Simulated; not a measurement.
# Zn2Mn4O8, r2SCAN: a self-consistent calculation at fixed positions

Program: an electronic-structure code (development build), plane waves with its own PAW datasets. The cell matches entry 9012842 of the Crystallography Open Database, at 0.986 times its volume per atom.

## Input

Lengths are in Å, energies in eV and positions fractional. Keys for the starting density, mixing and convergence are left out.

```yaml
crystal:
  lattice:
    - [-2.84770115, 2.84770115, 4.59653404]
    - [2.84770115, -2.84770115, 4.59653404]
    - [2.84770115, 2.84770115, -4.59653404]
  atoms:
    - { symbol: Zn, position: [0.0, 0.0, 0.0] }
    - { symbol: Zn, position: [0.75, 0.25, 0.5] }
    - { symbol: Mn, position: [0.875, 0.625, 0.25] }
    - { symbol: Mn, position: [0.375, 0.625, 0.25] }
    - { symbol: Mn, position: [0.375, 0.625, 0.75] }
    - { symbol: Mn, position: [0.375, 0.125, 0.75] }
    - { symbol: O, position: [0.613, 0.386, 0.227] }
    - { symbol: O, position: [0.136, 0.409, 0.273] }
    - { symbol: O, position: [0.159, 0.386, 0.773] }
    - { symbol: O, position: [0.136, 0.863, 0.727] }
    - { symbol: O, position: [0.137, 0.864, 0.273] }
    - { symbol: O, position: [0.614, 0.387, 0.773] }
    - { symbol: O, position: [0.591, 0.864, 0.727] }
    - { symbol: O, position: [0.614, 0.841, 0.227] }
kpoints:
  mp_grid: { grid: [4, 4, 5], shift: [0.0, 0.0, 0.0] }
magnetization:
  spin_polarized: false
scf:
  occupations: { method: cold, width: 0.1492 }
  lower_state_search: "off"
hamiltonian:
  pseudopotentials: { kind: paw }
  xc: r2scan
basis:
  ecutwfc: 500
```

## Result

- Free energy: -26813.6239 eV per cell, -1915.2588 eV per atom (its zero depends on the PAW datasets)
- Energy extrapolated to zero smearing: -26813.6136 eV per cell
- Valence electrons: 132
- k-points at the start of the run: 27
- Spin: not polarised

Electrons near each atom are the smooth valence density's integral over a sphere (radii in Å: Zn 1.40, Mn 1.40, O 0.95). The spheres may overlap, only waves up to 11 Å⁻¹ are summed, and the values aren't ionic charges.

| Atom | Electrons |
|---|---|
| Zn 1 | 11.60 |
| Zn 2 | 11.60 |
| Mn 3 | 15.23 |
| Mn 4 | 15.23 |
| Mn 5 | 15.23 |
| Mn 6 | 15.23 |
| O 7 | 5.73 |
| O 8 | 5.73 |
| O 9 | 5.73 |
| O 10 | 5.73 |
| O 11 | 5.73 |
| O 12 | 5.73 |
| O 13 | 5.73 |
| O 14 | 5.73 |

Long-wave Fourier components of the smooth valence density, as its integral over the cell times exp(-iG·r), in electrons:

| h k l | d, Å | Re | Im |
|---|---|---|---|
| 0 1 0 | 4.842 | -11.0 | 11.0 |
| 0 1 -1 | 4.842 | -11.0 | -11.0 |
| 1 0 0 | 4.842 | -11.0 | -11.0 |
| 1 0 -1 | 4.842 | -11.0 | 11.0 |
| 0 2 -1 | 3.029 | 17.5 | 0.00 |
| 1 1 0 | 3.029 | 17.5 | 0.00 |
| 1 1 -2 | 3.029 | 17.5 | 0.00 |
| 2 0 -1 | 3.029 | 17.5 | 0.00 |
| 1 -1 1 | 2.848 | 17.0 | 0.00 |
| 1 -1 -1 | 2.848 | 17.0 | 0.00 |
| 1 2 -2 | 2.699 | 20.8 | -20.8 |
| 1 2 -1 | 2.699 | 20.8 | 20.8 |
| 2 1 -2 | 2.699 | 20.8 | 20.8 |
| 2 1 -1 | 2.699 | 20.8 | -20.8 |

This state isn't known to be the ground state.
